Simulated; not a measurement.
# Nb3Si6, r2SCAN: a self-consistent calculation at fixed positions

Program: an electronic-structure code (development build), plane waves with its own PAW datasets. The cell is disordered. It was generated, and needn't be a real material.

## Input

Lengths are in Å, energies in eV and positions fractional. Keys for the starting density, mixing and convergence are left out.

```yaml
crystal:
  lattice:
    - [4.988556, 0.463825, -0.191965]
    - [0.29005, 5.280922, 0.110183]
    - [2.09299, 0.514671, 5.316909]
  atoms:
    - { symbol: Nb, position: [0.741636, 0.602187, 0.900815] }
    - { symbol: Nb, position: [0.13879, 0.757839, 0.161534] }
    - { symbol: Nb, position: [0.541321, 0.739356, 0.470153] }
    - { symbol: Si, position: [0.632947, 0.134348, 0.140752] }
    - { symbol: Si, position: [0.564483, 0.085101, 0.74913] }
    - { symbol: Si, position: [0.083933, 0.179247, 0.881721] }
    - { symbol: Si, position: [0.039386, 0.995713, 0.559091] }
    - { symbol: Si, position: [0.321538, 0.318631, 0.481487] }
    - { symbol: Si, position: [0.895511, 0.333597, 0.32226] }
kpoints:
  mp_grid: { grid: [4, 4, 4], shift: [0.0, 0.0, 0.0] }
magnetization:
  spin_polarized: false
scf:
  occupations: { method: fermi_dirac }
  lower_state_search: "off"
hamiltonian:
  pseudopotentials: { kind: paw }
  xc: r2scan
basis:
  ecutwfc: 500
```

## Result

- Free energy: -17521.1352 eV per cell, -1946.7928 eV per atom (its zero depends on the PAW datasets)
- Energy extrapolated to zero smearing: -17521.0535 eV per cell
- Valence electrons: 63
- k-points at the start of the run: 36
- Spin: not polarised

Electrons near each atom are the smooth valence density's integral over a sphere (radii in Å: Nb 1.40, Si 1.40). The spheres may overlap, only waves up to 11 Å⁻¹ are summed, and the values aren't ionic charges.

| Atom | Electrons |
|---|---|
| Nb 1 | 11.29 |
| Nb 2 | 11.33 |
| Nb 3 | 11.50 |
| Si 4 | 3.90 |
| Si 5 | 3.92 |
| Si 6 | 4.13 |
| Si 7 | 4.13 |
| Si 8 | 3.97 |
| Si 9 | 3.82 |

Long-wave Fourier components of the smooth valence density, as its integral over the cell times exp(-iG·r), in electrons:

| h k l | d, Å | Re | Im |
|---|---|---|---|
| 0 0 1 | 5.384 | 0.97 | -4.07 |
| 0 1 0 | 5.214 | -3.01 | 16.3 |
| 1 0 0 | 4.694 | -2.25 | 5.00 |
| 1 0 1 | 4.291 | 1.59 | -0.45 |
| 0 1 1 | 3.917 | 1.31 | -0.92 |
| 1 1 0 | 3.697 | 0.22 | -9.47 |
| 1 1 1 | 3.627 | 7.26 | -3.99 |
| 0 1 -1 | 3.595 | -8.91 | 1.88 |
| 1 -1 0 | 3.312 | 1.63 | -2.95 |
| 1 0 -1 | 3.079 | 14.9 | 5.10 |
| 1 -1 1 | 3.069 | -2.59 | -4.48 |
| 1 0 2 | 2.750 | -16.3 | -1.00 |
| 0 0 2 | 2.692 | 4.77 | 2.83 |
| 1 1 -1 | 2.679 | -4.10 | 9.47 |

This state isn't known to be the ground state.
